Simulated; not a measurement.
# SLu, r2SCAN: a self-consistent calculation at fixed positions

Program: an electronic-structure code (development build), plane waves with its own PAW datasets. The cell is a slab in vacuum. It was generated, and needn't be a real material.

## Input

Lengths are in Å, energies in eV and positions fractional. Keys for the starting density, mixing and convergence are left out.

```yaml
crystal:
  lattice:
    - [3.741049, 0.0, 0.0]
    - [1.895095, 3.210921, 0.0]
    - [0.0, 0.0, 18.55606669]
  atoms:
    - { symbol: S, position: [0.610024, 0.614587, 0.45807121] }
    - { symbol: Lu, position: [0.252319, 0.259314, 0.54192879] }
kpoints:
  mp_grid: { grid: [6, 6, 1], shift: [0.0, 0.5, 0.0] }
magnetization:
  spin_polarized: false
scf:
  occupations: { method: cold, width: 0.0471 }
  lower_state_search: "off"
hamiltonian:
  pseudopotentials: { kind: paw }
  xc: r2scan
efield:
  axis: 3
  dipole_correction: true
  amplitude: -0.01
basis:
  ecutwfc: 500
```

## Result

- Free energy: -15651.2770 eV per cell, -7825.6385 eV per atom (its zero depends on the PAW datasets)
- Energy extrapolated to zero smearing: -15651.2771 eV per cell
- Valence electrons: 31
- k-points at the start of the run: 18
- Spin: not polarised

Electrons near each atom are the smooth valence density's integral over a sphere (radii in Å: S 1.32, Lu 1.40). The spheres may overlap, only waves up to 11 Å⁻¹ are summed, and the values aren't ionic charges.

| Atom | Electrons |
|---|---|
| S 1 | 5.35 |
| Lu 2 | 22.78 |

Long-wave Fourier components of the smooth valence density, as the integral over the cell of the density times exp(-iG·r), in electrons:

| h k l | d, Å | Re | Im |
|---|---|---|---|
| 0 0 1 | 18.556 | -29.5 | 4.85 |
| 0 0 2 | 9.278 | 25.2 | -9.05 |
| 0 0 3 | 6.185 | -19.2 | 12.2 |
| 0 0 4 | 4.639 | 12.5 | -14.2 |
| 0 0 5 | 3.711 | -5.91 | 15.0 |
| 1 1 0 | 3.243 | -17.3 | -1.70 |
| 1 0 0 | 3.222 | -2.55 | -15.8 |
| 0 1 0 | 3.211 | -3.27 | -15.7 |
| 1 1 1 | 3.195 | 15.5 | -3.09 |
| 1 1 -1 | 3.195 | 17.7 | 6.29 |
| 1 0 1 | 3.174 | 7.45 | 15.7 |
| 1 0 -1 | 3.174 | -2.60 | 14.7 |
| 0 1 1 | 3.164 | 8.14 | 15.4 |
| 0 1 -1 | 3.164 | -1.92 | 14.8 |

This state isn't known to be the ground state.
